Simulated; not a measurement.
# Nb2S2Si, PBE with spin-orbit coupling: a self-consistent calculation at fixed positions

Program: an electronic-structure code (development build), plane waves with its own PAW datasets. The cell is a known structure type with other elements put in, then strained and with its atoms displaced. It was generated, and needn't be a real material.

## Input

Lengths are in Å, energies in eV and positions fractional. Keys for the starting density, mixing and convergence are left out.

```yaml
crystal:
  lattice:
    - [1.742619, 3.017519, 0.006693]
    - [-1.731648, 3.011185, 0.051114]
    - [-0.118827, -1.923038, 9.03542]
  atoms:
    - { symbol: Nb, position: [0.441666, 0.334076, 0.123871], spin: 1, spin_axis: [-0.01286, -0.20815, 0.97801] }
    - { symbol: Nb, position: [0.629852, 0.623971, 0.854976], spin: 1, spin_axis: [-0.01286, -0.20815, 0.97801] }
    - { symbol: S, position: [0.178257, 0.332137, 0.683658] }
    - { symbol: S, position: [0.823784, 0.827622, 0.306706] }
    - { symbol: Si, position: [0.041059, 0.984561, 0.029467] }
kpoints:
  mp_grid: { grid: [6, 6, 2], shift: [0.0, 0.0, 0.0] }
magnetization:
  noncollinear: true
  spin_orbit: true
scf:
  occupations: { method: fermi_dirac }
hamiltonian:
  pseudopotentials: { kind: paw_fr }
  xc: pbe
basis:
  ecutwfc: 420
```

## Result

- Free energy: -11546.5619 eV per cell, -2309.3124 eV per atom (its zero depends on the PAW datasets)
- Energy extrapolated to zero smearing: -11546.5257 eV per cell
- Valence electrons: 42
- k-points at the start of the run: 72
- Spin: spinor wavefunctions, with every site's spin moment under 0.01 μB

Electrons near each atom are the smooth valence density's integral over a sphere (radii in Å: Nb 1.40, S 1.32, Si 1.40). The spheres may overlap, only waves up to 11 Å⁻¹ are summed, and the values aren't ionic charges.

| Atom | Electrons |
|---|---|
| Nb 1 | 12.14 |
| Nb 2 | 11.44 |
| S 3 | 5.35 |
| S 4 | 5.27 |
| Si 5 | 4.92 |

Long-wave Fourier components of the smooth valence density, as its integral over the cell times exp(-iG·r), in electrons:

| h k l | d, Å | Re | Im |
|---|---|---|---|
| 0 0 1 | 9.051 | 15.1 | 0.27 |
| 0 0 2 | 4.526 | -5.83 | -1.58 |
| 0 0 3 | 3.017 | -5.13 | -2.48 |
| 0 1 0 | 2.997 | -7.13 | -1.05 |
| 1 0 0 | 2.992 | -7.57 | 2.15 |
| 1 1 -1 | 2.989 | -8.43 | 1.76 |
| 1 1 0 | 2.954 | -2.02 | 2.06 |
| 1 0 -1 | 2.951 | -5.72 | 0.56 |
| 0 1 -1 | 2.914 | -0.48 | 2.71 |
| 0 1 1 | 2.780 | -7.45 | -4.51 |
| 1 0 1 | 2.743 | -7.90 | 1.62 |
| 1 1 -2 | 2.735 | -7.47 | 0.65 |
| 1 1 1 | 2.657 | 12.6 | -1.80 |
| 1 0 -2 | 2.650 | 8.95 | -2.70 |

This state isn't known to be the ground state.
